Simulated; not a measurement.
# Ge2Zn2P4, r2SCAN: a self-consistent calculation at fixed positions

Program: an electronic-structure code (development build), plane waves with its own PAW datasets. The cell is a slab in vacuum. It was generated, and needn't be a real material.

## Input

Lengths are in Å, energies in eV and positions fractional. Keys for the starting density, mixing and convergence are left out.

```yaml
crystal:
  lattice:
    - [5.448175, 0.0, 0.0]
    - [-2.674075, 5.955589, 0.0]
    - [0.0, 0.0, 16.535612]
  atoms:
    - { symbol: Ge, position: [0.645834, 0.303136, 0.232443] }
    - { symbol: Ge, position: [0.368572, 0.73238, 0.163094] }
    - { symbol: Zn, position: [0.086544, 0.12591, 0.097853] }
    - { symbol: Zn, position: [0.752982, 0.522407, 0.019505] }
    - { symbol: P, position: [0.249529, 0.002927, 0.20442] }
    - { symbol: P, position: [0.542061, 0.604836, 0.270693] }
    - { symbol: P, position: [0.658223, 0.845226, 0.058532] }
    - { symbol: P, position: [0.95924, 0.417698, 0.13659] }
kpoints:
  mp_grid: { grid: [4, 3, 1], shift: [0.0, 0.5, 0.0] }
magnetization:
  spin_polarized: false
scf:
  occupations: { method: fermi_dirac }
  lower_state_search: "off"
hamiltonian:
  pseudopotentials: { kind: paw }
  xc: r2scan
basis:
  ecutwfc: 500
```

## Result

- Free energy: -18289.6637 eV per cell, -2286.2080 eV per atom (its zero depends on the PAW datasets)
- Energy extrapolated to zero smearing: -18289.5815 eV per cell
- Valence electrons: 72
- k-points at the start of the run: 7
- Spin: not polarised

Electrons near each atom are the smooth valence density's integral over a sphere (radii in Å: Ge 1.40, Zn 1.40, P 1.39). The spheres may overlap, only waves up to 11 Å⁻¹ are summed, and the values aren't ionic charges.

| Atom | Electrons |
|---|---|
| Ge 1 | 13.11 |
| Ge 2 | 13.34 |
| Zn 3 | 11.37 |
| Zn 4 | 10.99 |
| P 5 | 4.61 |
| P 6 | 4.29 |
| P 7 | 4.45 |
| P 8 | 4.65 |

Long-wave Fourier components of the smooth valence density, as its integral over the cell times exp(-iG·r), in electrons:

| h k l | d, Å | Re | Im |
|---|---|---|---|
| 0 0 1 | 16.536 | 38.4 | -48.6 |
| 0 0 2 | 8.268 | -9.44 | -36.4 |
| 0 1 0 | 5.956 | -8.76 | -1.74 |
| 0 1 1 | 5.603 | -7.35 | 5.02 |
| 0 1 -1 | 5.603 | -0.76 | -1.38 |
| 0 0 3 | 5.512 | -12.0 | -2.80 |
| 1 0 0 | 4.970 | -8.23 | 6.93 |
| 1 -1 0 | 4.939 | -1.76 | -6.43 |
| 0 1 2 | 4.832 | -0.30 | 1.73 |
| 0 1 -2 | 4.832 | -2.45 | 8.05 |
| 1 0 1 | 4.760 | 2.52 | 14.7 |
| 1 0 -1 | 4.760 | 3.67 | -5.66 |
| 1 -1 1 | 4.732 | 1.06 | 3.89 |
| 1 -1 -1 | 4.732 | 5.34 | -7.83 |

This state isn't known to be the ground state.
